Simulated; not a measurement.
# K2MnSe2O6, PBE +U: a self-consistent calculation at fixed positions

Program: an electronic-structure code (development build), plane waves with its own PAW datasets. The cell is strained, with displaced atoms. It was generated, and needn't be a real material.

## Input

Lengths are in Å, energies in eV and positions fractional. Keys for the starting density, mixing and convergence are left out.

```yaml
crystal:
  lattice:
    - [2.890883, 5.003868, -0.001204]
    - [-2.887402, 5.001858, -0.001235]
    - [-0.001125, -3.336802, 6.405208]
  atoms:
    - { symbol: K, position: [0.175855, 0.188963, 0.572939] }
    - { symbol: K, position: [0.817764, 0.792033, 0.390394] }
    - { symbol: Mn, position: [0.013054, 0.015836, 0.041139] }
    - { symbol: Se, position: [0.613327, 0.611081, 0.8908] }
    - { symbol: Se, position: [0.37339, 0.361917, 0.095033] }
    - { symbol: O, position: [0.746063, 0.224584, 0.741834] }
    - { symbol: O, position: [0.732359, 0.789173, 0.764093] }
    - { symbol: O, position: [0.210623, 0.759395, 0.735641] }
    - { symbol: O, position: [0.238137, 0.716198, 0.220716] }
    - { symbol: O, position: [0.684287, 0.258007, 0.194192] }
    - { symbol: O, position: [0.226448, 0.257932, 0.200831] }
kpoints:
  mp_grid: { grid: [4, 4, 3], shift: [0.5, 0.5, 0.0] }
magnetization:
  spin_polarized: true
scf:
  occupations: { method: fermi_dirac, width: 0.0263 }
hamiltonian:
  pseudopotentials: { kind: paw }
  xc: pbe
  hubbard:
    projectors: all-electron-ortho-atomic
    sites: [{ species: Mn, l: d, u_eff: 3.63 }]
basis:
  ecutwfc: 420
```

## Result

- Free energy: -21312.4860 eV per cell, -1937.4987 eV per atom (its zero depends on the PAW datasets)
- Energy extrapolated to zero smearing: -21312.4860 eV per cell
- Valence electrons: 101
- k-points at the start of the run: 24
- Spin: collinear
- Total spin moment of the cell: about 5.0 μB

Electrons near each atom are the smooth valence density's integral over a sphere (radii in Å: K 1.40, Mn 1.40, Se 1.40, O 0.95). The spheres may overlap, only waves up to 11 Å⁻¹ are summed, and the values aren't ionic charges. The spin moments are the program's own, from other spheres that don't overlap.

| Atom | Electrons | Spin moment, μB |
|---|---|---|
| K 1 | 7.81 | 0.00 |
| K 2 | 7.84 | 0.00 |
| Mn 3 | 14.01 | 4.07 |
| Se 4 | 14.95 | 0.00 |
| Se 5 | 17.24 | 0.01 |
| O 6 | 5.49 | 0.02 |
| O 7 | 5.43 | 0.01 |
| O 8 | 5.46 | 0.03 |
| O 9 | 5.71 | 0.03 |
| O 10 | 6.00 | 0.02 |
| O 11 | 5.74 | 0.03 |

Eigenvalues of the Hubbard occupation matrices (spin up; spin down):

- Mn 3 3d: 0.99 0.99 0.99 1.00 1.00; 0.02 0.03 0.03 0.07 0.09

Long-wave Fourier components of the smooth valence density, as its integral over the cell times exp(-iG·r), in electrons:

| h k l | d, Å | Re | Im |
|---|---|---|---|
| 0 0 1 | 6.404 | 27.5 | -3.04 |
| 1 0 0 | 4.843 | -1.21 | -2.10 |
| 1 1 -1 | 4.842 | 0.30 | -0.21 |
| 0 1 0 | 4.841 | -1.04 | -2.68 |
| 1 0 -1 | 4.439 | 6.99 | 1.59 |
| 0 1 -1 | 4.437 | 7.82 | -3.94 |
| 1 1 0 | 4.436 | 13.4 | 2.69 |
| 1 1 -2 | 3.466 | -17.4 | 1.69 |
| 1 0 1 | 3.465 | -21.4 | -4.42 |
| 0 1 1 | 3.464 | -18.8 | -4.74 |
| 0 0 2 | 3.202 | -5.54 | -11.5 |
| 1 0 -2 | 3.048 | 31.6 | 1.54 |
| 0 1 -2 | 3.048 | 33.1 | 0.39 |
| 1 1 1 | 3.047 | 32.2 | 0.81 |

This state isn't known to be the ground state.
